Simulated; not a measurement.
# N3O6CdPb, a composed functional: a self-consistent calculation at fixed positions

Program: an electronic-structure code (development build), plane waves with its own PAW datasets. The cell is a known structure type with other elements put in, then strained and with its atoms displaced. It was generated, and needn't be a real material.

## Input

Lengths are in Å, energies in eV and positions fractional. Keys for the starting density, mixing and convergence are left out.

```yaml
crystal:
  lattice:
    - [3.704478, 2.116049, 2.962521]
    - [-3.848702, 2.064194, 3.176978]
    - [-0.11702, -4.069068, 2.990705]
  atoms:
    - { symbol: "N", position: [0.030449, 0.110874, 0.502635] }
    - { symbol: "N", position: [0.467013, 0.030933, 0.107036] }
    - { symbol: "N", position: [0.08679, 0.478979, 0.033327] }
    - { symbol: O, position: [0.874005, 0.011664, 0.607566] }
    - { symbol: O, position: [0.62439, 0.872103, 0.001532] }
    - { symbol: O, position: [0.993563, 0.600289, 0.874559] }
    - { symbol: Cd, position: [0.023492, 0.022541, 0.013619] }
    - { symbol: O, position: [0.239222, 0.070016, 0.568748] }
    - { symbol: O, position: [0.572675, 0.257626, 0.059794] }
    - { symbol: O, position: [0.092777, 0.557118, 0.246876] }
    - { symbol: Pb, position: [0.546326, 0.54682, 0.554765] }
kpoints:
  mp_grid: { grid: [4, 4, 4], shift: [0.0, 0.0, 0.5] }
magnetization:
  spin_polarized: false
scf:
  occupations: { method: gaussian, width: 0.0613 }
  lower_state_search: "off"
hamiltonian:
  pseudopotentials: { kind: paw }
  xc: { exchange: { b88: 0.53, slater: 0.47 }, correlation: pbe }
total_charge: -2
basis:
  ecutwfc: 420
```

## Result

- Free energy: -24365.1555 eV per cell, -2215.0141 eV per atom (its zero depends on the PAW datasets)
- Energy extrapolated to zero smearing: -24365.1509 eV per cell
- Valence electrons: 87
- k-points at the start of the run: 32
- Spin: not polarised

Electrons near each atom are the smooth valence density's integral over a sphere (radii in Å: N 1.02, O 0.95, Cd 1.40, Pb 1.40). The spheres may overlap, only waves up to 11 Å⁻¹ are summed, and the values aren't ionic charges.

| Atom | Electrons |
|---|---|
| N 1 | 7.29 |
| N 2 | 5.64 |
| N 3 | 6.99 |
| O 4 | 6.47 |
| O 5 | 5.89 |
| O 6 | 6.35 |
| Cd 7 | 18.93 |
| O 8 | 6.25 |
| O 9 | 5.82 |
| O 10 | 6.17 |
| Pb 11 | 11.93 |

Long-wave Fourier components of the smooth valence density, as its integral over the cell times exp(-iG·r), in electrons:

| h k l | d, Å | Re | Im |
|---|---|---|---|
| 0 1 0 | 5.391 | 14.2 | -2.55 |
| 1 0 0 | 5.193 | 15.3 | -1.39 |
| 0 0 1 | 5.043 | 15.3 | 0.65 |
| 0 1 1 | 3.792 | 9.55 | 0.89 |
| 1 -1 0 | 3.772 | 16.3 | 0.46 |
| 1 1 0 | 3.709 | 9.55 | -1.34 |
| 1 0 -1 | 3.629 | 16.5 | 0.10 |
| 1 0 1 | 3.607 | 8.38 | 1.57 |
| 0 1 -1 | 3.583 | 14.5 | -1.14 |
| 1 -1 -1 | 3.086 | -9.69 | -10.1 |
| 1 1 1 | 3.039 | -2.13 | 14.7 |
| 1 -1 1 | 2.958 | -8.06 | 7.66 |
| 1 1 -1 | 2.940 | -10.2 | 5.94 |
| 0 2 0 | 2.696 | 30.0 | -15.9 |

This state isn't known to be the ground state.
